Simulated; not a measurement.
# CaZrO3, r2SCAN: a self-consistent calculation at fixed positions

Program: an electronic-structure code (development build), plane waves with its own PAW datasets. The cell matches entry 1542029 of the Crystallography Open Database, at 0.994 times its volume per atom.

## Input

Lengths are in Å, energies in eV and positions fractional. Keys for the starting density, mixing and convergence are left out.

```yaml
crystal:
  lattice:
    - [4.012161, 0.0, 0.0]
    - [0.0, 4.012161, 0.0]
    - [0.0, 0.0, 4.012161]
  atoms:
    - { symbol: Ca, position: [0.0, 0.0, 0.0] }
    - { symbol: Zr, position: [0.5, 0.5, 0.5] }
    - { symbol: O, position: [0.5, 0.5, 0.0] }
    - { symbol: O, position: [0.0, 0.5, 0.5] }
    - { symbol: O, position: [0.5, 0.0, 0.5] }
kpoints:
  mp_grid: { grid: [5, 5, 5], shift: [0.5, 0.5, 0.5] }
magnetization:
  spin_polarized: false
scf:
  occupations: { method: fermi_dirac }
  lower_state_search: "off"
hamiltonian:
  pseudopotentials: { kind: paw }
  xc: r2scan
basis:
  ecutwfc: 500
```

## Result

- Free energy: -7731.4326 eV per cell, -1546.2865 eV per atom (its zero depends on the PAW datasets)
- Energy extrapolated to zero smearing: -7731.4326 eV per cell
- Valence electrons: 40
- k-points at the start of the run: 10
- Spin: not polarised

Electrons near each atom are the smooth valence density's integral over a sphere (radii in Å: Ca 1.40, Zr 1.40, O 0.95). The spheres may overlap, only waves up to 11 Å⁻¹ are summed, and the values aren't ionic charges.

| Atom | Electrons |
|---|---|
| Ca 1 | 8.26 |
| Zr 2 | 10.98 |
| O 3 | 5.83 |
| O 4 | 5.83 |
| O 5 | 5.83 |

Long-wave Fourier components of the smooth valence density, as its integral over the cell times exp(-iG·r), in electrons:

| h k l | d, Å | Re | Im |
|---|---|---|---|
| 0 0 1 | 4.012 | -6.16 | 0.00 |
| 0 1 0 | 4.012 | -6.16 | 0.00 |
| 1 0 0 | 4.012 | -6.16 | 0.00 |
| 0 1 1 | 2.837 | 6.40 | 0.00 |
| 0 1 -1 | 2.837 | 6.40 | 0.00 |
| 1 0 1 | 2.837 | 6.40 | 0.00 |
| 1 0 -1 | 2.837 | 6.40 | 0.00 |
| 1 1 0 | 2.837 | 6.40 | 0.00 |
| 1 -1 0 | 2.837 | 6.40 | 0.00 |
| 1 1 1 | 2.316 | 11.2 | 0.00 |
| 1 1 -1 | 2.316 | 11.2 | 0.00 |
| 1 -1 1 | 2.316 | 11.2 | 0.00 |
| 1 -1 -1 | 2.316 | 11.2 | 0.00 |
| 0 0 2 | 2.006 | 16.1 | 0.00 |

This state isn't known to be the ground state.
